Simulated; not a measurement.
# ReClBa2, r2SCAN: a self-consistent calculation at fixed positions

Program: an electronic-structure code (development build), plane waves with its own PAW datasets. The cell is a known structure type with other elements put in, at an estimated volume. It was generated, and needn't be a real material.

## Input

Lengths are in Å, energies in eV and positions fractional. Keys for the starting density, mixing and convergence are left out.

```yaml
crystal:
  lattice:
    - [2.290065, 3.966506, 0.0]
    - [-2.290065, 3.966506, 0.0]
    - [-2.290065, 1.322165, 7.486847]
  atoms:
    - { symbol: Re, position: [0.5, 0.0, 0.5] }
    - { symbol: Cl, position: [0.0, 0.0, 0.0] }
    - { symbol: Ba, position: [0.245, 0.51, 0.735] }
    - { symbol: Ba, position: [0.755, 0.49, 0.265] }
kpoints:
  mp_grid: { grid: [5, 5, 3], shift: [0.0, 0.5, 0.0] }
magnetization:
  spin_polarized: false
scf:
  occupations: { method: fermi_dirac }
  lower_state_search: "off"
hamiltonian:
  pseudopotentials: { kind: paw }
  xc: r2scan
basis:
  ecutwfc: 500
```

## Result

- Free energy: -23893.0420 eV per cell, -5973.2605 eV per atom (its zero depends on the PAW datasets)
- Energy extrapolated to zero smearing: -23892.9129 eV per cell
- Valence electrons: 42
- k-points at the start of the run: 24
- Spin: not polarised

Electrons near each atom are the smooth valence density's integral over a sphere (radii in Å: Re 1.40, Cl 1.28, Ba 1.40). The spheres may overlap, only waves up to 11 Å⁻¹ are summed, and the values aren't ionic charges.

| Atom | Electrons |
|---|---|
| Re 1 | 13.53 |
| Cl 2 | 6.24 |
| Ba 3 | 7.43 |
| Ba 4 | 7.43 |

Long-wave Fourier components of the smooth valence density, as its integral over the cell times exp(-iG·r), in electrons:

| h k l | d, Å | Re | Im |
|---|---|---|---|
| 0 0 1 | 7.487 | -9.00 | 0.00 |
| 1 0 0 | 3.906 | -5.41 | 0.00 |
| 0 1 1 | 3.906 | -5.41 | 0.00 |
| 1 1 0 | 3.906 | -5.41 | 0.00 |
| 0 0 2 | 3.743 | 5.27 | 0.00 |
| 0 1 0 | 3.740 | 5.14 | 0.00 |
| 1 0 -1 | 3.740 | 5.14 | 0.00 |
| 1 1 1 | 3.740 | 5.14 | 0.00 |
| 1 1 -1 | 3.240 | 20.7 | 0.00 |
| 1 0 1 | 3.240 | 20.7 | 0.00 |
| 0 1 2 | 3.240 | 20.7 | 0.00 |
| 0 1 -1 | 2.973 | -3.69 | 0.00 |
| 1 0 -2 | 2.973 | -3.68 | 0.00 |
| 1 1 2 | 2.973 | -3.68 | 0.00 |

This state isn't known to be the ground state.
